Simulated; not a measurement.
# Yb2S4Rb2, PBE: a self-consistent calculation at fixed positions

Program: an electronic-structure code (development build), plane waves with its own PAW datasets. The cell matches entry 4030789 of the Crystallography Open Database, at 1.033 times its volume per atom.

## Input

Lengths are in Å, energies in eV and positions fractional. Keys for the starting density, mixing and convergence are left out.

```yaml
crystal:
  lattice:
    - [2.01733248, 1.16470496, 7.65517778]
    - [-4.03466496, 2.32940992, 15.31035557]
    - [0.0, -2.32940992, 7.65517778]
  atoms:
    - { symbol: Yb, position: [0.5, 0.25, 0.5], spin: 1.0 }
    - { symbol: Yb, position: [0.5, 0.75, 0.5], spin: 1.0 }
    - { symbol: S, position: [0.2308, 0.1154, 0.2308] }
    - { symbol: S, position: [0.2308, 0.6154, 0.2308] }
    - { symbol: S, position: [0.7692, 0.3846, 0.7692] }
    - { symbol: S, position: [0.7692, 0.8846, 0.7692] }
    - { symbol: Rb, position: [0.0, 0.0, 0.0] }
    - { symbol: Rb, position: [0.0, 0.5, 0.0] }
kpoints:
  mp_grid: { grid: [5, 3, 5], shift: [0.0, 0.0, 0.0] }
magnetization:
  spin_polarized: true
scf:
  occupations: { method: fermi_dirac }
hamiltonian:
  pseudopotentials: { kind: paw }
  xc: pbe
basis:
  ecutwfc: 420
```

## Result

- Free energy: -37745.7040 eV per cell, -4718.2130 eV per atom (its zero depends on the PAW datasets)
- Energy extrapolated to zero smearing: -37745.5185 eV per cell
- Valence electrons: 90
- k-points at the start of the run: 24
- Spin: collinear
- Total spin moment of the cell: about 1.3 μB

Electrons near each atom are the smooth valence density's integral over a sphere (radii in Å: Yb 1.40, S 1.32, Rb 1.40). The spheres may overlap, only waves up to 11 Å⁻¹ are summed, and the values aren't ionic charges. The spin moments are the program's own, from other spheres that don't overlap.

| Atom | Electrons | Spin moment, μB |
|---|---|---|
| Yb 1 | 21.95 | 0.49 |
| Yb 2 | 21.95 | 0.49 |
| S 3 | 5.35 | 0.07 |
| S 4 | 5.35 | 0.07 |
| S 5 | 5.35 | 0.07 |
| S 6 | 5.35 | 0.07 |
| Rb 7 | 7.49 | 0.00 |
| Rb 8 | 7.49 | 0.00 |

Long-wave Fourier components of the smooth valence density, as the integral over the cell of the density times exp(-iG·r), in electrons:

| h k l | d, Å | Re | Im |
|---|---|---|---|
| 1 2 1 | 7.655 | -36.7 | 0.00 |
| 2 4 2 | 3.828 | 36.3 | 0.00 |
| 0 2 0 | 3.454 | -23.8 | 0.00 |
| 1 0 0 | 3.454 | -23.8 | 0.00 |
| 0 0 1 | 3.454 | -23.8 | 0.00 |
| 1 0 1 | 3.343 | 31.8 | 0.00 |
| 1 2 0 | 3.343 | 31.8 | 0.00 |
| 0 2 1 | 3.343 | 31.8 | 0.00 |
| 1 4 1 | 2.985 | 50.4 | 0.00 |
| 2 2 1 | 2.985 | 50.4 | 0.00 |
| 1 2 2 | 2.985 | 50.4 | 0.00 |
| 2 2 2 | 2.781 | -18.5 | 0.00 |
| 2 4 1 | 2.781 | -18.5 | 0.00 |
| 1 4 2 | 2.781 | -18.5 | 0.00 |

This state isn't known to be the ground state.
